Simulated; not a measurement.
# K4Se3Cl, r2SCANh: a self-consistent calculation at fixed positions

Program: an electronic-structure code (development build), plane waves with its own PAW datasets. The cell is a known structure type with other elements put in, at an estimated volume. It was generated, and needn't be a real material.

## Input

Lengths are in Å, energies in eV and positions fractional. Keys for the starting density, mixing and convergence are left out.

```yaml
crystal:
  lattice:
    - [6.549463, 0.0, 0.0]
    - [0.0, 6.549463, 0.0]
    - [0.0, 0.0, 6.549463]
  atoms:
    - { symbol: K, position: [0.0, 0.0, 0.0] }
    - { symbol: K, position: [0.5, 0.5, 0.0] }
    - { symbol: K, position: [0.5, 0.0, 0.5] }
    - { symbol: K, position: [0.0, 0.5, 0.5] }
    - { symbol: Se, position: [0.0, 0.5, 0.0] }
    - { symbol: Se, position: [0.0, 0.0, 0.5] }
    - { symbol: Se, position: [0.5, 0.0, 0.0] }
    - { symbol: Cl, position: [0.5, 0.5, 0.5] }
kpoints:
  mp_grid: { grid: [2, 2, 2], shift: [0, 0, 0] }
magnetization:
  spin_polarized: false
scf:
  occupations: { method: fermi_dirac, width: 0.0476 }
hamiltonian:
  pseudopotentials: { kind: paw }
  xc: r2scanh
basis:
  ecutwfc: 500
```

## Result

The hybrid ran on the mesh above. Its free energy and density were then corrected to a 3×3×3 mesh, by adding the change that an r2SCAN run showed between the two meshes.

- Free energy: -23693.7145 eV per cell, -2961.7143 eV per atom (its zero depends on the PAW datasets)
- Valence electrons: 91
- k-points at the start of the run: 4
- Spin: not polarised

Electrons near each atom are the smooth valence density's integral over a sphere (radii in Å: K 1.40, Se 1.40, Cl 1.28). The spheres may overlap, only waves up to 11 Å⁻¹ are summed, and the values aren't ionic charges.

| Atom | Electrons |
|---|---|
| K 1 | 7.82 |
| K 2 | 7.79 |
| K 3 | 7.79 |
| K 4 | 7.79 |
| Se 5 | 14.80 |
| Se 6 | 14.80 |
| Se 7 | 14.80 |
| Cl 8 | 6.21 |

Long-wave Fourier components of the smooth valence density, as its integral over the cell times exp(-iG·r), in electrons:

| h k l | d, Å | Re | Im |
|---|---|---|---|
| 0 0 1 | 6.550 | 8.43 | 0.00 |
| 0 1 0 | 6.550 | 8.43 | 0.00 |
| 1 0 0 | 6.550 | 8.43 | 0.00 |
| 0 1 1 | 4.631 | -8.06 | 0.00 |
| 0 1 -1 | 4.631 | -8.06 | 0.00 |
| 1 0 1 | 4.631 | -8.06 | 0.00 |
| 1 0 -1 | 4.631 | -8.06 | 0.00 |
| 1 1 0 | 4.631 | -8.06 | 0.00 |
| 1 -1 0 | 4.631 | -8.06 | 0.00 |
| 1 1 1 | 3.781 | -17.8 | 0.00 |
| 1 1 -1 | 3.781 | -17.8 | 0.00 |
| 1 -1 1 | 3.781 | -17.8 | 0.00 |
| 1 -1 -1 | 3.781 | -17.8 | 0.00 |
| 0 0 2 | 3.275 | 60.2 | 0.00 |

This state isn't known to be the ground state.
